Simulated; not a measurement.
# Ho2P2S8, PBE: a self-consistent calculation at fixed positions

Program: an electronic-structure code (development build), plane waves with its own PAW datasets. The cell is a known structure type with other elements put in, then strained and with its atoms displaced. It was generated, and needn't be a real material.

## Input

Lengths are in Å, energies in eV and positions fractional. Keys for the starting density, mixing and convergence are left out.

```yaml
crystal:
  lattice:
    - [-4.140912, 4.160313, 3.612944]
    - [4.17671, -4.134472, 3.624324]
    - [4.159436, 4.152996, -3.583412]
  atoms:
    - { symbol: Ho, position: [0.874974, 0.141057, 0.76364] }
    - { symbol: Ho, position: [0.143553, 0.879405, 0.256565] }
    - { symbol: P, position: [0.643787, 0.39508, 0.268088] }
    - { symbol: P, position: [0.379873, 0.635157, 0.754588] }
    - { symbol: S, position: [0.294565, 0.220787, 0.073294] }
    - { symbol: S, position: [0.201488, 0.624935, 0.922664] }
    - { symbol: S, position: [0.651358, 0.231004, 0.431813] }
    - { symbol: S, position: [0.213877, 0.297502, 0.560635] }
    - { symbol: S, position: [0.715994, 0.798122, 0.946075] }
    - { symbol: S, position: [0.783596, 0.719872, 0.409486] }
    - { symbol: S, position: [0.348318, 0.778095, 0.573914] }
    - { symbol: S, position: [0.774322, 0.364216, 0.078251] }
kpoints:
  mp_grid: { grid: [4, 4, 3], shift: [0.5, 0.0, 0.0] }
magnetization:
  spin_polarized: false
scf:
  occupations: { method: fermi_dirac }
  lower_state_search: "off"
hamiltonian:
  pseudopotentials: { kind: paw }
  xc: pbe
basis:
  ecutwfc: 420
```

## Result

- Free energy: -31366.7250 eV per cell, -2613.8937 eV per atom (its zero depends on the PAW datasets)
- Energy extrapolated to zero smearing: -31365.9916 eV per cell
- Valence electrons: 100
- k-points at the start of the run: 24
- Spin: not polarised

Electrons near each atom are the smooth valence density's integral over a sphere (radii in Å: Ho 1.40, P 1.39, S 1.32). The spheres may overlap, only waves up to 11 Å⁻¹ are summed, and the values aren't ionic charges.

| Atom | Electrons |
|---|---|
| Ho 1 | 18.89 |
| Ho 2 | 18.91 |
| P 3 | 7.18 |
| P 4 | 6.86 |
| S 5 | 5.59 |
| S 6 | 5.72 |
| S 7 | 5.81 |
| S 8 | 5.65 |
| S 9 | 5.67 |
| S 10 | 5.79 |
| S 11 | 5.81 |
| S 12 | 5.83 |

Long-wave Fourier components of the smooth valence density, as its integral over the cell times exp(-iG·r), in electrons:

| h k l | d, Å | Re | Im |
|---|---|---|---|
| 0 0 1 | 5.899 | 0.67 | -1.26 |
| 1 -1 0 | 5.873 | -3.33 | 0.11 |
| 0 1 0 | 5.492 | 13.9 | -1.36 |
| 1 0 0 | 5.478 | 15.2 | -0.79 |
| 0 1 -1 | 5.439 | -16.5 | 0.10 |
| 1 0 -1 | 5.438 | 16.6 | 0.55 |
| 1 -1 -1 | 4.168 | 44.4 | 3.75 |
| 1 -1 1 | 4.157 | -43.5 | 0.53 |
| 1 1 -1 | 3.618 | 0.78 | 0.03 |
| 0 1 1 | 3.333 | 12.7 | -2.03 |
| 1 0 1 | 3.328 | -10.6 | 2.85 |
| 1 -2 0 | 3.316 | -12.2 | -1.26 |
| 2 -1 0 | 3.306 | -13.3 | 1.74 |
| 1 0 -2 | 3.301 | -8.92 | -2.10 |

This state isn't known to be the ground state.
